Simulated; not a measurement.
# O8Rb4Li2Ge2, PBE: a self-consistent calculation at fixed positions

Program: an electronic-structure code (development build), plane waves with its own PAW datasets. The cell is a known structure type with other elements put in, at an estimated volume. It was generated, and needn't be a real material.

## Input

Lengths are in Å, energies in eV and positions fractional. Keys for the starting density, mixing and convergence are left out.

```yaml
crystal:
  lattice:
    - [5.919388, 0.0, 0.0]
    - [2.959694, -5.890692, 0.0]
    - [0.0, 0.0, -7.987498]
  atoms:
    - { symbol: O, position: [0.1191, 0.2896, 0.7183] }
    - { symbol: O, position: [0.8809, 0.7104, 0.2183] }
    - { symbol: O, position: [0.5913, 0.2896, 0.7183] }
    - { symbol: O, position: [0.4087, 0.7104, 0.2183] }
    - { symbol: Rb, position: [0.395, 0.21, 0.0512] }
    - { symbol: Rb, position: [0.605, 0.79, 0.5512] }
    - { symbol: O, position: [0.366, 0.268, 0.4113] }
    - { symbol: O, position: [0.634, 0.732, 0.9113] }
    - { symbol: Li, position: [0.8011, 0.3978, 0.8284] }
    - { symbol: Li, position: [0.1989, 0.6022, 0.3284] }
    - { symbol: O, position: [0.165, 0.67, 0.5764] }
    - { symbol: O, position: [0.835, 0.33, 0.0764] }
    - { symbol: Rb, position: [0.9383, 0.1234, 0.4068] }
    - { symbol: Rb, position: [0.0617, 0.8766, 0.9068] }
    - { symbol: Ge, position: [0.3095, 0.381, 0.6106] }
    - { symbol: Ge, position: [0.6905, 0.619, 0.1106] }
kpoints:
  mp_grid: { grid: [4, 3, 3], shift: [0.0, 0.0, 0.5] }
magnetization:
  spin_polarized: false
scf:
  occupations: { method: methfessel_paxton, width: 0.1287 }
  lower_state_search: "off"
hamiltonian:
  pseudopotentials: { kind: paw }
  xc: pbe
basis:
  ecutwfc: 420
```

## Result

- Free energy: -26612.9805 eV per cell, -1663.3113 eV per atom (its zero depends on the PAW datasets)
- Energy extrapolated to zero smearing: -26612.9694 eV per cell
- Valence electrons: 118
- k-points at the start of the run: 14
- Spin: not polarised

Electrons near each atom are the smooth valence density's integral over a sphere (radii in Å: O 0.95, Rb 1.40, Li 1.40, Ge 1.40). The spheres may overlap, only waves up to 11 Å⁻¹ are summed, and the values aren't ionic charges.

| Atom | Electrons |
|---|---|
| O 1 | 5.67 |
| O 2 | 5.67 |
| O 3 | 5.67 |
| O 4 | 5.67 |
| Rb 5 | 7.47 |
| Rb 6 | 7.47 |
| O 7 | 5.68 |
| O 8 | 5.68 |
| Li 9 | 3.67 |
| Li 10 | 3.67 |
| O 11 | 5.69 |
| O 12 | 5.69 |
| Rb 13 | 7.47 |
| Rb 14 | 7.47 |
| Ge 15 | 15.49 |
| Ge 16 | 15.49 |

Long-wave Fourier components of the smooth valence density, as its integral over the cell times exp(-iG·r), in electrons:

| h k l | d, Å | Re | Im |
|---|---|---|---|
| 0 1 0 | 5.891 | -20.7 | 0.00 |
| 1 0 0 | 5.289 | -8.32 | 0.00 |
| 1 1 0 | 5.289 | -8.32 | 0.00 |
| 0 1 1 | 4.741 | 14.4 | 11.4 |
| 0 1 -1 | 4.741 | -14.4 | 11.4 |
| 1 0 1 | 4.410 | 11.3 | 22.8 |
| 1 0 -1 | 4.410 | -11.3 | 22.8 |
| 1 1 1 | 4.410 | -11.3 | -22.8 |
| 1 1 -1 | 4.410 | 11.3 | -22.8 |
| 0 0 2 | 3.994 | 6.04 | -21.4 |
| 0 1 2 | 3.306 | 4.86 | 21.2 |
| 0 1 -2 | 3.306 | 4.86 | -21.2 |
| 1 2 0 | 3.272 | 21.7 | 0.00 |
| 1 -1 0 | 3.272 | 21.7 | 0.00 |

This state isn't known to be the ground state.
